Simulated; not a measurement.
# Bi3Pd3Nd3, PBE: a self-consistent calculation at fixed positions

Program: an electronic-structure code (development build), plane waves with its own PAW datasets. The cell is a slab in vacuum. It was generated, and needn't be a real material.

## Input

Lengths are in Å, energies in eV and positions fractional. Keys for the starting density, mixing and convergence are left out.

```yaml
crystal:
  lattice:
    - [3.934918, 0.0, 0.0]
    - [-0.142683, -8.11162, 0.0]
    - [0.0, 0.0, 23.35173701]
  atoms:
    - { symbol: Bi, position: [0.988693, 0.066629, 0.52806916] }
    - { symbol: Bi, position: [0.989049, 0.063173, 0.38216399] }
    - { symbol: Bi, position: [0.992209, 0.438755, 0.46519916] }
    - { symbol: Pd, position: [0.562703, 0.158245, 0.45986444] }
    - { symbol: Pd, position: [0.025615, 0.687881, 0.55224605] }
    - { symbol: Pd, position: [0.982842, 0.692288, 0.36399862] }
    - { symbol: Nd, position: [0.521095, 0.89835, 0.63600138] }
    - { symbol: Nd, position: [0.5499, 0.37162, 0.57486531] }
    - { symbol: Nd, position: [0.53841, 0.775495, 0.45568922] }
kpoints:
  mp_grid: { grid: [5, 3, 1], shift: [0.0, 0.0, 0.0] }
magnetization:
  spin_polarized: false
scf:
  occupations: { method: fermi_dirac }
  lower_state_search: "off"
hamiltonian:
  pseudopotentials: { kind: paw }
  xc: pbe
efield:
  axis: 3
  dipole_correction: true
  amplitude: 0.292
basis:
  ecutwfc: 420
```

## Result

- Free energy: -80096.9049 eV per cell, -8899.6561 eV per atom (its zero depends on the PAW datasets)
- Energy extrapolated to zero smearing: -80095.8476 eV per cell
- Valence electrons: 141
- k-points at the start of the run: 8
- Spin: not polarised

Electrons near each atom are the smooth valence density's integral over a sphere (radii in Å: Bi 1.40, Pd 1.40, Nd 1.40). The spheres may overlap, only waves up to 11 Å⁻¹ are summed, and the values aren't ionic charges.

| Atom | Electrons |
|---|---|
| Bi 1 | 13.06 |
| Bi 2 | 12.85 |
| Bi 3 | 12.92 |
| Pd 4 | 17.57 |
| Pd 5 | 17.20 |
| Pd 6 | 17.08 |
| Nd 7 | 11.47 |
| Nd 8 | 11.53 |
| Nd 9 | 11.54 |

Long-wave Fourier components of the smooth valence density, as the integral over the cell of the density times exp(-iG·r), in electrons:

| h k l | d, Å | Re | Im |
|---|---|---|---|
| 0 0 1 | 23.352 | -121 | -10.1 |
| 0 0 2 | 11.676 | 71.5 | 13.8 |
| 0 1 0 | 8.112 | 12.4 | 12.0 |
| 0 0 3 | 7.784 | -21.6 | -8.98 |
| 0 1 1 | 7.662 | -7.16 | -6.21 |
| 0 1 -1 | 7.662 | -10.2 | -5.39 |
| 0 1 2 | 6.662 | 0.50 | -4.62 |
| 0 1 -2 | 6.662 | 0.60 | -11.3 |
| 0 0 4 | 5.838 | -6.79 | -0.43 |
| 0 1 3 | 5.616 | 0.74 | 10.3 |
| 0 1 -3 | 5.616 | 11.0 | 26.5 |
| 0 1 4 | 4.738 | 5.67 | -6.86 |
| 0 1 -4 | 4.738 | -17.8 | -29.0 |
| 0 0 5 | 4.670 | 9.68 | 7.42 |

This state isn't known to be the ground state. Spin polarisation was switched off, and a magnetic state may lie much lower.
